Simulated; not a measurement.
# PdO2Ag2, a composed functional: a self-consistent calculation at fixed positions

Program: an electronic-structure code (development build), plane waves with its own PAW datasets. The cell is strained, with displaced atoms. It was generated, and needn't be a real material.

## Input

Lengths are in Å, energies in eV and positions fractional. Keys for the starting density, mixing and convergence are left out.

```yaml
crystal:
  lattice:
    - [-0.031907, 2.983412, 0.058805]
    - [4.379492, -0.048318, 0.036048]
    - [2.13463, 1.3708, -4.96781]
  atoms:
    - { symbol: Pd, position: [0.992803, 0.000224, 0.996646], spin: 1.0 }
    - { symbol: O, position: [0.356821, 0.855859, 0.273272], spin: 0.0 }
    - { symbol: O, position: [0.630095, 0.134038, 0.71945], spin: 0.0 }
    - { symbol: Ag, position: [0.352132, 0.363935, 0.282863], spin: 0.0 }
    - { symbol: Ag, position: [0.63612, 0.639227, 0.71794], spin: 0.0 }
kpoints:
  mp_grid: { grid: [4, 3, 2], shift: [0, 0, 0] }
magnetization:
  spin_polarized: true
scf:
  occupations: { method: fermi_dirac, width: 0.0126 }
hamiltonian:
  pseudopotentials: { kind: paw }
  xc:
    exchange: pbe
    correlation: pbe
    exx: { coeff: 0.125, omega: 0.293 }
basis:
  ecutwfc: 420
```

## Result

The hybrid ran on the mesh above. Its free energy and density were then corrected to a 6×5×4 mesh, by adding the change that a PBE run showed between the two meshes.

- Free energy: -23288.7488 eV per cell, -4657.7498 eV per atom (its zero depends on the PAW datasets)
- Valence electrons: 68
- k-points at the start of the run: 14
- Spin: collinear, with every site's spin moment under 0.01 μB

Electrons near each atom are the smooth valence density's integral over a sphere (radii in Å: Pd 1.40, O 0.95, Ag 1.40). The spheres may overlap, only waves up to 11 Å⁻¹ are summed, and the values aren't ionic charges.

| Atom | Electrons |
|---|---|
| Pd 1 | 17.65 |
| O 2 | 5.64 |
| O 3 | 5.64 |
| Ag 4 | 18.08 |
| Ag 5 | 18.08 |

Long-wave Fourier components of the smooth valence density, as its integral over the cell times exp(-iG·r), in electrons:

| h k l | d, Å | Re | Im |
|---|---|---|---|
| 0 0 1 | 5.012 | 6.78 | 0.29 |
| 0 1 0 | 4.037 | 0.93 | 0.38 |
| 0 1 1 | 3.988 | 2.00 | 0.85 |
| 1 0 0 | 2.889 | -9.77 | -0.29 |
| 1 0 1 | 2.827 | -9.67 | -0.14 |
| 0 1 -1 | 2.678 | 23.7 | -0.45 |
| 0 1 2 | 2.635 | 23.9 | -0.42 |
| 0 0 2 | 2.506 | -17.3 | 0.19 |
| 1 -1 0 | 2.490 | 23.8 | 1.40 |
| 1 1 1 | 2.439 | 23.3 | 0.42 |
| 1 0 -1 | 2.269 | 32.3 | 1.01 |
| 1 -1 -1 | 2.251 | 5.38 | -0.01 |
| 1 1 0 | 2.230 | 6.19 | 0.36 |
| 1 -1 1 | 2.209 | 6.47 | 0.47 |

This state isn't known to be the ground state.
